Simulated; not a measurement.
# PtI4, r2SCAN: a self-consistent calculation at fixed positions

Program: an electronic-structure code (development build), plane waves with its own PAW datasets. The cell is a known structure type with other elements put in, at an estimated volume, with no exact symmetry. It was generated, and needn't be a real material.

## Input

Lengths are in Å, energies in eV and positions fractional. Keys for the starting density, mixing and convergence are left out.

```yaml
crystal:
  lattice:
    - [5.90534942, 0.04763449, 0.33065992]
    - [0.04763449, 5.94700191, 0.11595954]
    - [0.33065992, 0.11595954, 6.05635391]
  atoms:
    - { symbol: Pt, position: [0.002053, 0.004081, 0.995682] }
    - { symbol: I, position: [0.244943, 0.237863, 0.272423] }
    - { symbol: I, position: [0.761007, 0.719209, 0.253726] }
    - { symbol: I, position: [0.2668, 0.763901, 0.724771] }
    - { symbol: I, position: [0.765117, 0.239713, 0.755725] }
kpoints:
  mp_grid: { grid: [3, 3, 3], shift: [0.5, 0.0, 0.0] }
magnetization:
  spin_polarized: false
scf:
  occupations: { method: fermi_dirac }
  lower_state_search: "off"
hamiltonian:
  pseudopotentials: { kind: paw }
  xc: r2scan
basis:
  ecutwfc: 500
```

## Result

- Free energy: -42647.9074 eV per cell, -8529.5815 eV per atom (its zero depends on the PAW datasets)
- Energy extrapolated to zero smearing: -42647.8044 eV per cell
- Valence electrons: 86
- k-points at the start of the run: 14
- Spin: not polarised

Electrons near each atom are the smooth valence density's integral over a sphere (radii in Å: Pt 1.40, I 1.40). The spheres may overlap, only waves up to 11 Å⁻¹ are summed, and the values aren't ionic charges.

| Atom | Electrons |
|---|---|
| Pt 1 | 16.90 |
| I 2 | 14.97 |
| I 3 | 15.00 |
| I 4 | 14.99 |
| I 5 | 15.04 |

Long-wave Fourier components of the smooth valence density, as its integral over the cell times exp(-iG·r), in electrons:

| h k l | d, Å | Re | Im |
|---|---|---|---|
| 0 0 1 | 6.025 | 11.5 | 0.35 |
| 0 1 0 | 5.943 | 16.1 | -0.64 |
| 1 0 0 | 5.878 | 16.9 | -0.24 |
| 1 0 1 | 4.459 | 14.0 | 2.84 |
| 0 1 1 | 4.312 | 13.5 | 2.48 |
| 1 1 0 | 4.207 | 13.4 | -6.25 |
| 0 1 -1 | 4.154 | 13.1 | -5.06 |
| 1 -1 0 | 4.153 | 13.2 | -1.39 |
| 1 0 -1 | 3.994 | 13.3 | 4.63 |
| 1 1 1 | 3.633 | 12.9 | 46.2 |
| 1 -1 1 | 3.505 | 6.35 | -43.9 |
| 1 -1 -1 | 3.340 | 16.7 | 43.1 |
| 1 1 -1 | 3.291 | 12.3 | -43.0 |
| 0 0 2 | 3.013 | -28.6 | 1.49 |

This state isn't known to be the ground state.
